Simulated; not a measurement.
# FeAl15As16, r2SCAN: a self-consistent calculation at fixed positions

Program: an electronic-structure code (development build), plane waves with its own PAW datasets. The cell is a crystal's, with a point defect. It was generated, and needn't be a real material.

## Input

Lengths are in Å, energies in eV and positions fractional. Keys for the starting density, mixing and convergence are left out.

```yaml
crystal:
  lattice:
    - [-5.73119639, 5.73119639, 5.73119639]
    - [5.73119639, -5.73119639, 5.73119639]
    - [5.73119639, 5.73119639, -5.73119639]
  atoms:
    - { symbol: Fe, position: [0.0, 0.0, 0.0], spin: 5.0 }
    - { symbol: Al, position: [0.0, 0.25, 0.75] }
    - { symbol: Al, position: [0.0, 0.5, 0.5] }
    - { symbol: Al, position: [0.0, 0.75, 0.25] }
    - { symbol: Al, position: [0.25, 0.0, 0.75] }
    - { symbol: Al, position: [0.25, 0.25, 0.5] }
    - { symbol: Al, position: [0.25, 0.5, 0.25] }
    - { symbol: Al, position: [0.25, 0.75, 0.0] }
    - { symbol: Al, position: [0.5, 0.0, 0.5] }
    - { symbol: Al, position: [0.5, 0.25, 0.25] }
    - { symbol: Al, position: [0.5, 0.5, 0.0] }
    - { symbol: Al, position: [0.5, 0.75, 0.75] }
    - { symbol: Al, position: [0.75, 0.0, 0.25] }
    - { symbol: Al, position: [0.75, 0.25, 0.0] }
    - { symbol: Al, position: [0.75, 0.5, 0.75] }
    - { symbol: Al, position: [0.75, 0.75, 0.5] }
    - { symbol: As, position: [0.262497466, 0.262497466, 0.262497466] }
    - { symbol: As, position: [0.25, 0.5, 0.0] }
    - { symbol: As, position: [0.25, 0.75, 0.75] }
    - { symbol: As, position: [0.25, 0.0, 0.5] }
    - { symbol: As, position: [0.5, 0.25, 0.0] }
    - { symbol: As, position: [0.5, 0.5, 0.75] }
    - { symbol: As, position: [0.5, 0.75, 0.5] }
    - { symbol: As, position: [0.5, 0.0, 0.25] }
    - { symbol: As, position: [0.75, 0.25, 0.75] }
    - { symbol: As, position: [0.75, 0.5, 0.5] }
    - { symbol: As, position: [0.75, 0.75, 0.25] }
    - { symbol: As, position: [0.737502534, 0.0, 0.0] }
    - { symbol: As, position: [0.0, 0.25, 0.5] }
    - { symbol: As, position: [0.0, 0.5, 0.25] }
    - { symbol: As, position: [0.0, 0.737502534, 0.0] }
    - { symbol: As, position: [0.0, 0.0, 0.737502534] }
kpoints:
  mp_grid: { grid: [3, 3, 3], shift: [0.0, 0.0, 0.0] }
magnetization:
  spin_polarized: true
scf:
  occupations: { method: gaussian, width: 0.0213 }
hamiltonian:
  pseudopotentials: { kind: paw }
  xc: r2scan
basis:
  ecutwfc: 500
```

## Result

- Free energy: -90442.8832 eV per cell, -2826.3401 eV per atom (its zero depends on the PAW datasets)
- Energy extrapolated to zero smearing: -90442.8832 eV per cell
- Valence electrons: 301
- k-points at the start of the run: 4
- Spin: collinear

Electrons near each atom are the smooth valence density's integral over a sphere (radii in Å: Fe 1.40, Al 1.40, As 1.40). The spheres may overlap, only waves up to 11 Å⁻¹ are summed, and the values aren't ionic charges. The spin moments are the program's own, from other spheres that don't overlap.

| Atom | Electrons | Spin moment, μB |
|---|---|---|
| Fe 1 | 14.96 | 3.71 |
| Al 2 | 2.12 | 0.01 |
| Al 3 | 2.10 | 0.01 |
| Al 4 | 2.12 | 0.01 |
| Al 5 | 2.12 | 0.01 |
| Al 6 | 2.12 | 0.01 |
| Al 7 | 2.12 | 0.01 |
| Al 8 | 2.12 | 0.01 |
| Al 9 | 2.10 | 0.01 |
| Al 10 | 2.12 | 0.01 |
| Al 11 | 2.10 | 0.01 |
| Al 12 | 2.12 | 0.01 |
| Al 13 | 2.12 | 0.01 |
| Al 14 | 2.12 | 0.01 |
| Al 15 | 2.12 | 0.01 |
| Al 16 | 2.12 | 0.01 |
| As 17 | 14.31 | 0.07 |
| As 18 | 14.32 | 0.01 |
| As 19 | 14.32 | 0.01 |
| As 20 | 14.32 | 0.01 |
| As 21 | 14.32 | 0.01 |
| As 22 | 14.32 | 0.01 |
| As 23 | 14.32 | 0.01 |
| As 24 | 14.32 | 0.01 |
| As 25 | 14.32 | 0.01 |
| As 26 | 14.32 | 0.01 |
| As 27 | 14.32 | 0.01 |
| As 28 | 14.31 | 0.07 |
| As 29 | 14.32 | 0.01 |
| As 30 | 14.32 | 0.01 |
| As 31 | 14.31 | 0.07 |
| As 32 | 14.31 | 0.07 |

Long-wave Fourier components of the smooth valence density, as its integral over the cell times exp(-iG·r), in electrons:

| h k l | d, Å | Re | Im |
|---|---|---|---|
| 0 0 1 | 8.105 | 10.5 | 0.00 |
| 0 1 0 | 8.105 | 10.5 | 0.00 |
| 0 1 -1 | 8.105 | 10.5 | 0.00 |
| 1 0 0 | 8.105 | 10.5 | 0.00 |
| 1 0 -1 | 8.105 | 10.5 | 0.00 |
| 1 -1 0 | 8.105 | 10.5 | 0.00 |
| 1 1 -1 | 5.731 | 8.22 | 0.00 |
| 1 -1 1 | 5.731 | 8.22 | 0.00 |
| 1 -1 -1 | 5.731 | 8.22 | 0.00 |
| 0 1 1 | 4.679 | 10.3 | 1.89 |
| 0 1 -2 | 4.679 | 10.3 | 1.89 |
| 0 2 -1 | 4.679 | 10.3 | -1.89 |
| 1 0 1 | 4.679 | 10.3 | 1.89 |
| 1 0 -2 | 4.679 | 10.3 | 1.89 |

This state isn't known to be the ground state.
